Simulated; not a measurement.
# In2Ag2Se4, PBE: a self-consistent calculation at fixed positions

Program: an electronic-structure code (development build), plane waves with its own PAW datasets. The cell is strained, with displaced atoms. It was generated, and needn't be a real material.

## Input

Lengths are in Å, energies in eV and positions fractional. Keys for the starting density, mixing and convergence are left out.

```yaml
crystal:
  lattice:
    - [-0.000577, 5.978571, 0.008175]
    - [6.000222, -0.000577, 0.004394]
    - [2.995612, 2.981164, -5.781088]
  atoms:
    - { symbol: In, position: [0.489954, 0.493932, 0.002543] }
    - { symbol: In, position: [0.250491, 0.753639, 0.49603] }
    - { symbol: Ag, position: [0.002074, 0.005234, 0.993949] }
    - { symbol: Ag, position: [0.753187, 0.253954, 0.509492] }
    - { symbol: Se, position: [0.36937, 0.384363, 0.764611] }
    - { symbol: Se, position: [0.634709, 0.136278, 0.226019] }
    - { symbol: Se, position: [0.887332, 0.901141, 0.753139] }
    - { symbol: Se, position: [0.159917, 0.585821, 0.26173] }
kpoints:
  mp_grid: { grid: [4, 4, 3], shift: [0.5, 0.0, 0.5] }
magnetization:
  spin_polarized: false
scf:
  occupations: { method: fermi_dirac }
  lower_state_search: "off"
hamiltonian:
  pseudopotentials: { kind: paw }
  xc: pbe
basis:
  ecutwfc: 420
```

## Result

- Free energy: -48255.1263 eV per cell, -6031.8908 eV per atom (its zero depends on the PAW datasets)
- Energy extrapolated to zero smearing: -48255.1256 eV per cell
- Valence electrons: 128
- k-points at the start of the run: 24
- Spin: not polarised

Electrons near each atom are the smooth valence density's integral over a sphere (radii in Å: In 1.40, Ag 1.40, Se 1.40). The spheres may overlap, only waves up to 11 Å⁻¹ are summed, and the values aren't ionic charges.

| Atom | Electrons |
|---|---|
| In 1 | 11.73 |
| In 2 | 11.53 |
| Ag 3 | 18.20 |
| Ag 4 | 18.13 |
| Se 5 | 15.22 |
| Se 6 | 15.17 |
| Se 7 | 15.18 |
| Se 8 | 15.27 |

Long-wave Fourier components of the smooth valence density, as the integral over the cell of the density times exp(-iG·r), in electrons:

| h k l | d, Å | Re | Im |
|---|---|---|---|
| 0 0 1 | 5.787 | 2.70 | 1.33 |
| 0 1 0 | 5.330 | 3.87 | -11.4 |
| 0 1 1 | 5.324 | 6.70 | 6.85 |
| 1 0 0 | 5.318 | 5.58 | 2.62 |
| 1 0 1 | 5.306 | 1.50 | -1.48 |
| 1 -1 0 | 4.236 | 1.25 | 8.32 |
| 1 1 1 | 4.235 | 0.57 | 6.78 |
| 1 1 0 | 3.422 | 48.5 | 46.1 |
| 1 -1 -1 | 3.419 | 41.4 | -44.9 |
| 1 -1 1 | 3.417 | 47.4 | 45.7 |
| 1 1 2 | 3.413 | 38.8 | -47.2 |
| 0 1 -1 | 3.247 | 7.48 | -1.44 |
| 1 0 -1 | 3.246 | 4.25 | -7.60 |
| 0 1 2 | 3.243 | 2.64 | -6.34 |

This state isn't known to be the ground state.
